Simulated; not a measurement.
# DyTe2La, PBE +U: a self-consistent calculation at fixed positions

Program: an electronic-structure code (development build), plane waves with its own PAW datasets. The cell is a known structure type with other elements put in, then strained and with its atoms displaced. It was generated, and needn't be a real material.

## Input

Lengths are in Å, energies in eV and positions fractional. Keys for the starting density, mixing and convergence are left out.

```yaml
crystal:
  lattice:
    - [2.214227, 3.922514, 0.008203]
    - [-2.285574, 3.963706, 0.034338]
    - [-2.307366, 1.377791, 7.89139]
  atoms:
    - { symbol: Dy, position: [0.519256, 0.036942, 0.477293] }
    - { symbol: Te, position: [0.212617, 0.484383, 0.774946] }
    - { symbol: Te, position: [0.855866, 0.473232, 0.242709] }
    - { symbol: La, position: [0.025417, 0.003989, 0.987786] }
kpoints:
  mp_grid: { grid: [5, 5, 3], shift: [0.0, 0.5, 0.5] }
magnetization:
  spin_polarized: true
scf:
  occupations: { method: fermi_dirac }
hamiltonian:
  pseudopotentials: { kind: paw }
  xc: pbe
  hubbard:
    projectors: all-electron-ortho-atomic
    sites: [{ species: Dy, l: f, u_eff: 2.04 }]
basis:
  ecutwfc: 420
```

## Result

- Free energy: -30820.4179 eV per cell, -7705.1045 eV per atom (its zero depends on the PAW datasets)
- Energy extrapolated to zero smearing: -30820.3584 eV per cell
- Valence electrons: 63
- k-points at the start of the run: 38
- Spin: collinear
- Total spin moment of the cell: about 4.2 μB

Electrons near each atom are the smooth valence density's integral over a sphere (radii in Å: Dy 1.40, Te 1.40, La 1.40). The spheres may overlap, only waves up to 11 Å⁻¹ are summed, and the values aren't ionic charges. The spin moments are the program's own, from other spheres that don't overlap.

| Atom | Electrons | Spin moment, μB |
|---|---|---|
| Dy 1 | 17.81 | 4.24 |
| Te 2 | 14.26 | -0.01 |
| Te 3 | 14.24 | -0.01 |
| La 4 | 8.26 | 0.00 |

Eigenvalues of the Hubbard occupation matrices (spin up; spin down):

- Dy 1 4f: 1.00 1.00 1.00 1.00 1.00 1.00 1.00; 0.00 0.00 0.00 0.00 0.81 0.97 0.98

Long-wave Fourier components of the smooth valence density, as its integral over the cell times exp(-iG·r), in electrons:

| h k l | d, Å | Re | Im |
|---|---|---|---|
| 0 0 1 | 7.870 | -5.96 | -2.07 |
| 0 0 2 | 3.935 | -2.48 | 7.62 |
| 0 1 1 | 3.894 | -12.1 | 1.38 |
| 1 1 0 | 3.882 | -17.4 | 4.81 |
| 1 0 0 | 3.824 | 0.70 | -1.25 |
| 1 1 1 | 3.752 | -1.44 | -0.70 |
| 0 1 0 | 3.719 | -2.55 | -6.45 |
| 1 0 -1 | 3.689 | 0.52 | -2.03 |
| 0 1 2 | 3.300 | 37.9 | 1.75 |
| 1 1 -1 | 3.262 | 33.7 | -8.02 |
| 1 0 1 | 3.234 | 35.9 | -5.10 |
| 1 1 2 | 3.042 | -4.72 | -0.06 |
| 1 0 -2 | 3.004 | -19.3 | 5.00 |
| 0 1 -1 | 3.002 | -9.06 | 4.04 |

This state isn't known to be the ground state. An open f shell has many self-consistent states, and a run often ends in a higher one.
